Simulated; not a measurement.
# KClO3, PBE0: a self-consistent calculation at fixed positions

Program: an electronic-structure code (development build), plane waves with its own PAW datasets. The cell is a known structure type with other elements put in, at an estimated volume. It was generated, and needn't be a real material.

## Input

Lengths are in Å, energies in eV and positions fractional. Keys for the starting density, mixing and convergence are left out.

```yaml
crystal:
  lattice:
    - [2.989543, 1.72601, 2.706495]
    - [-2.989543, 1.72601, 2.706495]
    - [0.0, -3.452031, 2.706495]
  atoms:
    - { symbol: K, position: [0.0, 0.0, 0.0] }
    - { symbol: Cl, position: [0.483, 0.483, 0.483] }
    - { symbol: O, position: [0.544, 0.116, 0.544] }
    - { symbol: O, position: [0.544, 0.544, 0.116] }
    - { symbol: O, position: [0.116, 0.544, 0.544] }
kpoints:
  mp_grid: { grid: [3, 3, 3], shift: [0, 0, 0] }
magnetization:
  spin_polarized: false
scf:
  occupations: { method: fermi_dirac }
hamiltonian:
  pseudopotentials: { kind: paw }
  xc: pbe0
basis:
  ecutwfc: 420
```

## Result

The hybrid ran on the mesh above. Its free energy and density were then corrected to a 4×4×4 mesh, by adding the change that a PBE run showed between the two meshes.

- Free energy: -4315.8490 eV per cell, -863.1698 eV per atom (its zero depends on the PAW datasets)
- Valence electrons: 34
- k-points at the start of the run: 6
- Spin: not polarised

Electrons near each atom are the smooth valence density's integral over a sphere (radii in Å: K 1.40, Cl 1.28, O 0.95). The spheres may overlap, only waves up to 11 Å⁻¹ are summed, and the values aren't ionic charges.

| Atom | Electrons |
|---|---|
| K 1 | 7.80 |
| Cl 2 | 7.54 |
| O 3 | 5.69 |
| O 4 | 5.69 |
| O 5 | 5.69 |

Long-wave Fourier components of the smooth valence density, as its integral over the cell times exp(-iG·r), in electrons:

| h k l | d, Å | Re | Im |
|---|---|---|---|
| 0 0 1 | 4.366 | -4.20 | -1.10 |
| 1 0 0 | 4.366 | -4.20 | -1.10 |
| 0 1 0 | 4.366 | -4.20 | -1.10 |
| 1 0 1 | 3.195 | 7.59 | 6.06 |
| 0 1 1 | 3.195 | 7.59 | 6.06 |
| 1 1 0 | 3.195 | 7.59 | 6.06 |
| 1 0 -1 | 2.990 | 4.48 | 0.00 |
| 0 1 -1 | 2.990 | 4.48 | 0.00 |
| 1 -1 0 | 2.990 | 4.48 | 0.00 |
| 1 1 1 | 2.707 | 5.56 | -12.5 |
| 1 1 -1 | 2.467 | 11.3 | -4.60 |
| 1 -1 1 | 2.467 | 11.3 | -4.60 |
| 1 -1 -1 | 2.467 | 11.3 | 4.60 |
| 0 0 2 | 2.183 | 11.1 | -6.64 |

This state isn't known to be the ground state.
